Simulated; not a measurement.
# InN, r2SCAN: a self-consistent calculation at fixed positions

Program: an electronic-structure code (development build), plane waves with its own PAW datasets. The cell matches entry 1536828 of the Crystallography Open Database, at 1.006 times its volume per atom.

## Input

Lengths are in Å, energies in eV and positions fractional. Keys for the starting density, mixing and convergence are left out.

```yaml
crystal:
  lattice:
    - [0.0, 2.270732, 2.270732]
    - [2.270732, 0.0, 2.270732]
    - [2.270732, 2.270732, 0.0]
  atoms:
    - { symbol: In, position: [0.5, 0.5, 0.5] }
    - { symbol: "N", position: [0.0, 0.0, 0.0] }
kpoints:
  mp_grid: { grid: [7, 7, 7], shift: [0.0, 0.0, 0.0] }
magnetization:
  spin_polarized: false
scf:
  occupations: { method: cold, width: 0.2095 }
  lower_state_search: "off"
hamiltonian:
  pseudopotentials: { kind: paw }
  xc: r2scan
basis:
  ecutwfc: 500
```

## Result

- Free energy: -5996.4032 eV per cell, -2998.2016 eV per atom (its zero depends on the PAW datasets)
- Energy extrapolated to zero smearing: -5996.4032 eV per cell
- Valence electrons: 18
- k-points at the start of the run: 20
- Spin: not polarised

Electrons near each atom are the smooth valence density's integral over a sphere (radii in Å: In 1.40, N 1.02). The spheres may overlap, only waves up to 11 Å⁻¹ are summed, and the values aren't ionic charges.

| Atom | Electrons |
|---|---|
| In 1 | 11.70 |
| N 2 | 4.97 |

Long-wave Fourier components of the smooth valence density, as its integral over the cell times exp(-iG·r), in electrons:

| h k l | d, Å | Re | Im |
|---|---|---|---|
| 0 0 1 | 2.622 | -3.56 | 0.00 |
| 0 1 0 | 2.622 | -3.56 | 0.00 |
| 1 0 0 | 2.622 | -3.56 | 0.00 |
| 1 1 1 | 2.622 | -3.56 | 0.00 |
| 0 1 1 | 2.271 | 8.30 | 0.00 |
| 1 0 1 | 2.271 | 8.30 | 0.00 |
| 1 1 0 | 2.271 | 8.30 | 0.00 |
| 0 1 -1 | 1.606 | 4.57 | 0.00 |
| 1 0 -1 | 1.606 | 4.57 | 0.00 |
| 1 1 2 | 1.606 | 4.57 | 0.00 |
| 1 2 1 | 1.606 | 4.57 | 0.00 |
| 1 -1 0 | 1.606 | 4.57 | 0.00 |
| 2 1 1 | 1.606 | 4.57 | 0.00 |
| 0 1 2 | 1.369 | -1.64 | 0.00 |

This state isn't known to be the ground state.
